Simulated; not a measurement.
# SEr, a composed functional: a self-consistent calculation at fixed positions

Program: an electronic-structure code (development build), plane waves with its own PAW datasets. The cell is a crystal's, with a point defect. It was generated, and needn't be a real material.

## Input

Lengths are in Å, energies in eV and positions fractional. Keys for the starting density, mixing and convergence are left out.

```yaml
crystal:
  lattice:
    - [0.003363, 2.661664, 2.647547]
    - [2.656008, -0.000905, 2.651815]
    - [2.645388, 2.655312, 0.009715]
  atoms:
    - { symbol: S, position: [0.492597, 0.506238, 0.487941] }
    - { symbol: Er, position: [0.99398, 0.002105, 0.995044] }
kpoints:
  mp_grid: { grid: [6, 6, 6], shift: [0.0, 0.5, 0.5] }
magnetization:
  spin_polarized: false
scf:
  occupations: { method: fermi_dirac, width: 0.0326 }
  lower_state_search: "off"
hamiltonian:
  pseudopotentials: { kind: paw }
  xc: { exchange: { rpw86: 0.36, b88: 0.64 }, correlation: vwn5 }
basis:
  ecutwfc: 420
```

## Result

- Free energy: -13140.7484 eV per cell, -6570.3742 eV per atom (its zero depends on the PAW datasets)
- Energy extrapolated to zero smearing: -13140.7091 eV per cell
- Valence electrons: 28
- k-points at the start of the run: 108
- Spin: not polarised

Electrons near each atom are the smooth valence density's integral over a sphere (radii in Å: S 1.32, Er 1.40). The spheres may overlap, only waves up to 11 Å⁻¹ are summed, and the values aren't ionic charges.

| Atom | Electrons |
|---|---|
| S 1 | 5.72 |
| Er 2 | 20.28 |

Long-wave Fourier components of the smooth valence density, as its integral over the cell times exp(-iG·r), in electrons:

| h k l | d, Å | Re | Im |
|---|---|---|---|
| 0 1 0 | 3.067 | 12.0 | -0.08 |
| 1 1 1 | 3.066 | 12.0 | 0.59 |
| 1 0 0 | 3.061 | 12.0 | 0.43 |
| 0 0 1 | 3.051 | 12.0 | 0.24 |
| 1 0 1 | 2.659 | 15.6 | 1.20 |
| 0 1 1 | 2.649 | 15.6 | 0.32 |
| 1 1 0 | 2.645 | 15.6 | 0.34 |
| 1 -1 0 | 1.879 | 10.1 | 0.54 |
| 2 1 1 | 1.877 | 10.0 | 0.96 |
| 1 2 1 | 1.877 | 10.1 | 0.43 |
| 1 1 2 | 1.874 | 10.0 | 0.92 |
| 0 1 -1 | 1.873 | 10.0 | -0.49 |
| 1 0 -1 | 1.867 | 10.0 | 0.05 |
| 2 0 1 | 1.603 | 7.42 | 0.79 |

This state isn't known to be the ground state.
